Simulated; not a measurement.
# LuH6Ge6, r2SCAN: a self-consistent calculation at fixed positions

Program: an electronic-structure code (development build), plane waves with its own PAW datasets. The cell is a known structure type with other elements put in, at an estimated volume. It was generated, and needn't be a real material.

## Input

Lengths are in Å, energies in eV and positions fractional. Keys for the starting density, mixing and convergence are left out.

```yaml
crystal:
  lattice:
    - [4.90841, 0.0, 0.0]
    - [-2.454205, 4.250812, 0.0]
    - [0.0, 0.0, 7.661449]
  atoms:
    - { symbol: Lu, position: [0.0, 0.0, 0.0] }
    - { symbol: H, position: [0.5, 0.0, 0.2489] }
    - { symbol: H, position: [0.5, 0.5, 0.2489] }
    - { symbol: H, position: [0.0, 0.5, 0.2489] }
    - { symbol: H, position: [0.0, 0.5, 0.7511] }
    - { symbol: H, position: [0.5, 0.5, 0.7511] }
    - { symbol: H, position: [0.5, 0.0, 0.7511] }
    - { symbol: Ge, position: [0.3333, 0.6667, 0.5] }
    - { symbol: Ge, position: [0.6666, 0.3333, 0.5] }
    - { symbol: Ge, position: [0.3333, 0.6667, 0.0] }
    - { symbol: Ge, position: [0.6666, 0.3333, 0.0] }
    - { symbol: Ge, position: [0.0, 0.0, 0.3423] }
    - { symbol: Ge, position: [0.0, 0.0, 0.6577] }
kpoints:
  mp_grid: { grid: [4, 4, 3], shift: [0.0, 0.0, 0.0] }
magnetization:
  spin_polarized: false
scf:
  occupations: { method: methfessel_paxton, width: 0.027 }
  lower_state_search: "off"
hamiltonian:
  pseudopotentials: { kind: paw }
  xc: r2scan
basis:
  ecutwfc: 500
```

## Result

- Free energy: -40646.1111 eV per cell, -3126.6239 eV per atom (its zero depends on the PAW datasets)
- Energy extrapolated to zero smearing: -40646.1108 eV per cell
- Valence electrons: 115
- k-points at the start of the run: 14
- Spin: not polarised

Electrons near each atom are the smooth valence density's integral over a sphere (radii in Å: Lu 1.40, H 0.66, Ge 1.40). The spheres may overlap, only waves up to 11 Å⁻¹ are summed, and the values aren't ionic charges.

| Atom | Electrons |
|---|---|
| Lu 1 | 23.06 |
| H 2 | 0.53 |
| H 3 | 0.53 |
| H 4 | 0.53 |
| H 5 | 0.53 |
| H 6 | 0.53 |
| H 7 | 0.53 |
| Ge 8 | 12.64 |
| Ge 9 | 12.64 |
| Ge 10 | 12.82 |
| Ge 11 | 12.82 |
| Ge 12 | 12.89 |
| Ge 13 | 12.89 |

Long-wave Fourier components of the smooth valence density, as its integral over the cell times exp(-iG·r), in electrons:

| h k l | d, Å | Re | Im |
|---|---|---|---|
| 0 0 1 | 7.661 | 9.06 | 0.00 |
| 0 1 0 | 4.251 | 18.6 | 0.00 |
| 1 0 0 | 4.251 | 18.6 | -0.01 |
| 1 -1 0 | 4.251 | 18.6 | -0.01 |
| 0 0 2 | 3.831 | 49.5 | 0.00 |
| 0 1 1 | 3.717 | 7.33 | 0.00 |
| 0 1 -1 | 3.717 | 7.33 | 0.00 |
| 1 0 1 | 3.717 | 7.33 | 0.00 |
| 1 0 -1 | 3.717 | 7.33 | 0.00 |
| 1 -1 1 | 3.717 | 7.33 | 0.00 |
| 1 -1 -1 | 3.717 | 7.33 | 0.00 |
| 0 1 2 | 2.846 | -8.29 | 0.00 |
| 0 1 -2 | 2.846 | -8.29 | 0.00 |
| 1 0 2 | 2.846 | -8.30 | -0.01 |

This state isn't known to be the ground state.
